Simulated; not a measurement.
# MgAlF5, r2SCAN: a self-consistent calculation at fixed positions

Program: an electronic-structure code (development build), plane waves with its own PAW datasets. The cell is strained, with displaced atoms. It was generated, and needn't be a real material.

## Input

Lengths are in Å, energies in eV and positions fractional. Keys for the starting density, mixing and convergence are left out.

```yaml
crystal:
  lattice:
    - [0.025372, 0.151708, 3.655837]
    - [3.764297, -3.073797, 1.722851]
    - [3.621155, 2.934004, -1.670804]
  atoms:
    - { symbol: Mg, position: [0.006222, 0.956008, 0.023638] }
    - { symbol: Al, position: [0.960323, 0.53064, 0.465286] }
    - { symbol: F, position: [0.046068, 0.705802, 0.692519] }
    - { symbol: F, position: [0.991434, 0.219252, 0.266797] }
    - { symbol: F, position: [0.451472, 0.53465, 0.531116] }
    - { symbol: F, position: [0.741047, 0.785005, 0.196636] }
    - { symbol: F, position: [0.254597, 0.193333, 0.776933] }
kpoints:
  mp_grid: { grid: [6, 4, 4], shift: [0.0, 0.5, 0.5] }
magnetization:
  spin_polarized: false
scf:
  occupations: { method: fermi_dirac, width: 0.0974 }
  lower_state_search: "off"
hamiltonian:
  pseudopotentials: { kind: paw }
  xc: r2scan
basis:
  ecutwfc: 500
```

## Result

- Free energy: -6524.2248 eV per cell, -932.0321 eV per atom (its zero depends on the PAW datasets)
- Energy extrapolated to zero smearing: -6524.2248 eV per cell
- Valence electrons: 48
- k-points at the start of the run: 48
- Spin: not polarised

Electrons near each atom are the smooth valence density's integral over a sphere (radii in Å: Mg 1.40, Al 1.40, F 0.96). The spheres may overlap, only waves up to 11 Å⁻¹ are summed, and the values aren't ionic charges.

| Atom | Electrons |
|---|---|
| Mg 1 | 9.46 |
| Al 2 | 6.28 |
| F 3 | 6.94 |
| F 4 | 6.79 |
| F 5 | 6.86 |
| F 6 | 6.91 |
| F 7 | 6.76 |

Long-wave Fourier components of the smooth valence density, as its integral over the cell times exp(-iG·r), in electrons:

| h k l | d, Å | Re | Im |
|---|---|---|---|
| 0 1 0 | 4.813 | 3.49 | 3.86 |
| 0 0 1 | 4.632 | 0.76 | -0.21 |
| 0 1 1 | 3.690 | 14.7 | -3.88 |
| 1 1 0 | 3.290 | 2.53 | 1.50 |
| 1 0 0 | 3.258 | 13.1 | -3.25 |
| 1 0 -1 | 3.248 | -3.95 | 5.42 |
| 0 1 -1 | 3.070 | 13.8 | 3.88 |
| 1 1 -1 | 3.025 | 6.63 | 0.94 |
| 1 -1 -1 | 2.450 | -5.71 | 0.02 |
| 1 1 1 | 2.435 | -7.69 | -1.35 |
| 0 2 0 | 2.407 | -6.69 | -4.21 |
| 1 2 0 | 2.378 | -12.8 | -0.43 |
| 1 -1 0 | 2.341 | 17.1 | 0.45 |
| 0 0 2 | 2.316 | -5.69 | -7.08 |

This state isn't known to be the ground state.
